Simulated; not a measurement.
# TlTb, a composed functional: a self-consistent calculation at fixed positions

Program: an electronic-structure code (development build), plane waves with its own PAW datasets. The cell is a known structure type with other elements put in, at an estimated volume. It was generated, and needn't be a real material.

## Input

Lengths are in Å, energies in eV and positions fractional. Keys for the starting density, mixing and convergence are left out.

```yaml
crystal:
  lattice:
    - [3.75084105, 0.0, 0.0]
    - [0.0, 3.75084105, 0.0]
    - [0.0, 0.0, 3.75084105]
  atoms:
    - { symbol: Tl, position: [0.5, 0.5, 0.5] }
    - { symbol: Tb, position: [0.0, 0.0, 0.0], spin: 6.0 }
kpoints:
  mp_grid: { grid: [3, 3, 3], shift: [0, 0, 0] }
magnetization:
  spin_polarized: true
scf:
  occupations: { method: fermi_dirac }
hamiltonian:
  pseudopotentials: { kind: paw }
  xc:
    exchange: pbe
    correlation: pbe
    exx: { coeff: 0.493, omega: 0.151 }
basis:
  ecutwfc: 420
```

## Result

The hybrid ran on the mesh above. Its free energy and density were then corrected to a 5×5×5 mesh, by adding the change that a PBE run showed between the two meshes.

- Free energy: -21399.9781 eV per cell, -10699.9891 eV per atom (its zero depends on the PAW datasets)
- Valence electrons: 32
- k-points at the start of the run: 4
- Spin: collinear
- Total spin moment of the cell: about 6.8 μB

Electrons near each atom are the smooth valence density's integral over a sphere (radii in Å: Tl 1.40, Tb 1.40). The spheres may overlap, only waves up to 11 Å⁻¹ are summed, and the values aren't ionic charges. The spin moments are the program's own, from other spheres that don't overlap.

| Atom | Electrons | Spin moment, μB |
|---|---|---|
| Tl 1 | 11.48 | 0.08 |
| Tb 2 | 16.60 | 6.25 |

Long-wave Fourier components of the smooth valence density, as its integral over the cell times exp(-iG·r), in electrons:

| h k l | d, Å | Re | Im |
|---|---|---|---|
| 0 0 1 | 3.751 | 4.70 | 0.00 |
| 0 1 0 | 3.751 | 4.70 | 0.00 |
| 1 0 0 | 3.751 | 4.70 | 0.00 |
| 0 1 1 | 2.652 | 16.2 | 0.00 |
| 0 1 -1 | 2.652 | 16.2 | 0.00 |
| 1 0 1 | 2.652 | 16.2 | 0.00 |
| 1 0 -1 | 2.652 | 16.2 | 0.00 |
| 1 1 0 | 2.652 | 16.2 | 0.00 |
| 1 -1 0 | 2.652 | 16.2 | 0.00 |
| 1 1 1 | 2.166 | 4.13 | 0.00 |
| 1 1 -1 | 2.166 | 4.13 | 0.00 |
| 1 -1 1 | 2.166 | 4.13 | 0.00 |
| 1 -1 -1 | 2.166 | 4.13 | 0.00 |
| 0 0 2 | 1.875 | 10.3 | 0.00 |

This state isn't known to be the ground state. An open f shell has many self-consistent states, and a run often ends in a higher one.
